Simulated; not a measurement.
# Lu2Ni4, r2SCAN: a self-consistent calculation at fixed positions

Program: an electronic-structure code (development build), plane waves with its own PAW datasets. The cell is strained, with displaced atoms. It was generated, and needn't be a real material.

## Input

Lengths are in Å, energies in eV and positions fractional. Keys for the starting density, mixing and convergence are left out.

```yaml
crystal:
  lattice:
    - [-0.064298, 3.469682, 3.447537]
    - [3.543913, -0.047492, 3.430732]
    - [3.554459, 3.463423, -0.058039]
  atoms:
    - { symbol: Lu, position: [0.995358, 0.03355, 0.006008] }
    - { symbol: Lu, position: [0.256732, 0.246986, 0.236097] }
    - { symbol: Ni, position: [0.598164, 0.607542, 0.647456] }
    - { symbol: Ni, position: [0.130793, 0.620521, 0.642194] }
    - { symbol: Ni, position: [0.640048, 0.618768, 0.130203] }
    - { symbol: Ni, position: [0.636531, 0.126456, 0.623966] }
kpoints:
  mp_grid: { grid: [5, 5, 5], shift: [0.0, 0.5, 0.5] }
magnetization:
  spin_polarized: false
scf:
  occupations: { method: fermi_dirac, width: 0.0305 }
  lower_state_search: "off"
hamiltonian:
  pseudopotentials: { kind: paw }
  xc: r2scan
basis:
  ecutwfc: 500
```

## Result

- Free energy: -52870.9529 eV per cell, -8811.8255 eV per atom (its zero depends on the PAW datasets)
- Energy extrapolated to zero smearing: -52870.9502 eV per cell
- Valence electrons: 122
- k-points at the start of the run: 63
- Spin: not polarised

Electrons near each atom are the smooth valence density's integral over a sphere (radii in Å: Lu 1.40, Ni 1.38). The spheres may overlap, only waves up to 11 Å⁻¹ are summed, and the values aren't ionic charges.

| Atom | Electrons |
|---|---|
| Lu 1 | 23.05 |
| Lu 2 | 23.03 |
| Ni 3 | 17.94 |
| Ni 4 | 17.95 |
| Ni 5 | 17.92 |
| Ni 6 | 17.92 |

Long-wave Fourier components of the smooth valence density, as its integral over the cell times exp(-iG·r), in electrons:

| h k l | d, Å | Re | Im |
|---|---|---|---|
| 1 0 0 | 4.088 | -2.84 | 1.79 |
| 0 0 1 | 4.080 | 2.39 | 3.25 |
| 0 1 0 | 4.063 | -3.83 | -4.47 |
| 1 1 1 | 3.990 | -8.05 | -1.66 |
| 0 1 1 | 3.580 | -2.19 | -6.61 |
| 1 0 1 | 3.490 | 3.41 | -1.24 |
| 1 1 0 | 3.467 | 4.21 | -2.39 |
| 1 -1 0 | 2.518 | 30.1 | 3.37 |
| 1 0 -1 | 2.518 | 29.9 | 1.72 |
| 1 1 2 | 2.480 | 29.3 | -3.60 |
| 0 1 -1 | 2.475 | 29.5 | 0.39 |
| 1 2 1 | 2.465 | 29.0 | -8.65 |
| 2 1 1 | 2.445 | 30.0 | -8.32 |
| 1 -1 -1 | 2.167 | 33.5 | 30.4 |

This state isn't known to be the ground state.
